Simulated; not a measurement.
# Co2Si2Lu, PBE0: a self-consistent calculation at fixed positions

Program: an electronic-structure code (development build), plane waves with its own PAW datasets. The cell is a known structure type with other elements put in, at an estimated volume. It was generated, and needn't be a real material.

## Input

Lengths are in Å, energies in eV and positions fractional. Keys for the starting density, mixing and convergence are left out.

```yaml
crystal:
  lattice:
    - [0.0, 3.944939, 0.0]
    - [3.944939, 0.0, 0.0]
    - [1.972469, 1.972469, -4.886397]
  atoms:
    - { symbol: Co, position: [0.75, 0.25, 0.5] }
    - { symbol: Co, position: [0.25, 0.75, 0.5] }
    - { symbol: Si, position: [0.378, 0.378, 0.244] }
    - { symbol: Si, position: [0.622, 0.622, 0.756] }
    - { symbol: Lu, position: [0.0, 0.0, 0.0] }
kpoints:
  mp_grid: { grid: [3, 3, 2], shift: [0, 0, 0] }
magnetization:
  spin_polarized: false
scf:
  occupations: { method: fermi_dirac, width: 0.0119 }
hamiltonian:
  pseudopotentials: { kind: paw }
  xc: pbe0
basis:
  ecutwfc: 420
```

## Result

The hybrid ran on the mesh above. Its free energy and density were then corrected to a 5×5×4 mesh, by adding the change that a PBE run showed between the two meshes.

- Free energy: -26254.3093 eV per cell, -5250.8619 eV per atom (its zero depends on the PAW datasets)
- Valence electrons: 67
- k-points at the start of the run: 8
- Spin: not polarised

Electrons near each atom are the smooth valence density's integral over a sphere (radii in Å: Co 1.39, Si 1.40, Lu 1.40). The spheres may overlap, only waves up to 11 Å⁻¹ are summed, and the values aren't ionic charges.

| Atom | Electrons |
|---|---|
| Co 1 | 16.97 |
| Co 2 | 16.97 |
| Si 3 | 3.72 |
| Si 4 | 3.72 |
| Lu 5 | 22.82 |

Long-wave Fourier components of the smooth valence density, as its integral over the cell times exp(-iG·r), in electrons:

| h k l | d, Å | Re | Im |
|---|---|---|---|
| 0 0 1 | 4.886 | -8.85 | 0.00 |
| 0 1 0 | 3.658 | 16.6 | 0.00 |
| 0 1 1 | 3.658 | 16.6 | 0.00 |
| 1 0 0 | 3.658 | 16.6 | 0.00 |
| 1 0 1 | 3.658 | 16.6 | 0.00 |
| 1 1 1 | 2.789 | -6.33 | 0.00 |
| 1 -1 0 | 2.789 | -6.29 | 0.00 |
| 0 1 -1 | 2.512 | 16.0 | 0.00 |
| 1 0 -1 | 2.512 | 16.0 | 0.00 |
| 0 1 2 | 2.512 | 16.0 | 0.00 |
| 1 0 2 | 2.512 | 16.0 | 0.00 |
| 0 0 2 | 2.443 | 36.1 | 0.00 |
| 1 1 0 | 2.422 | 37.0 | 0.00 |
| 1 1 2 | 2.422 | 37.1 | 0.00 |

This state isn't known to be the ground state.
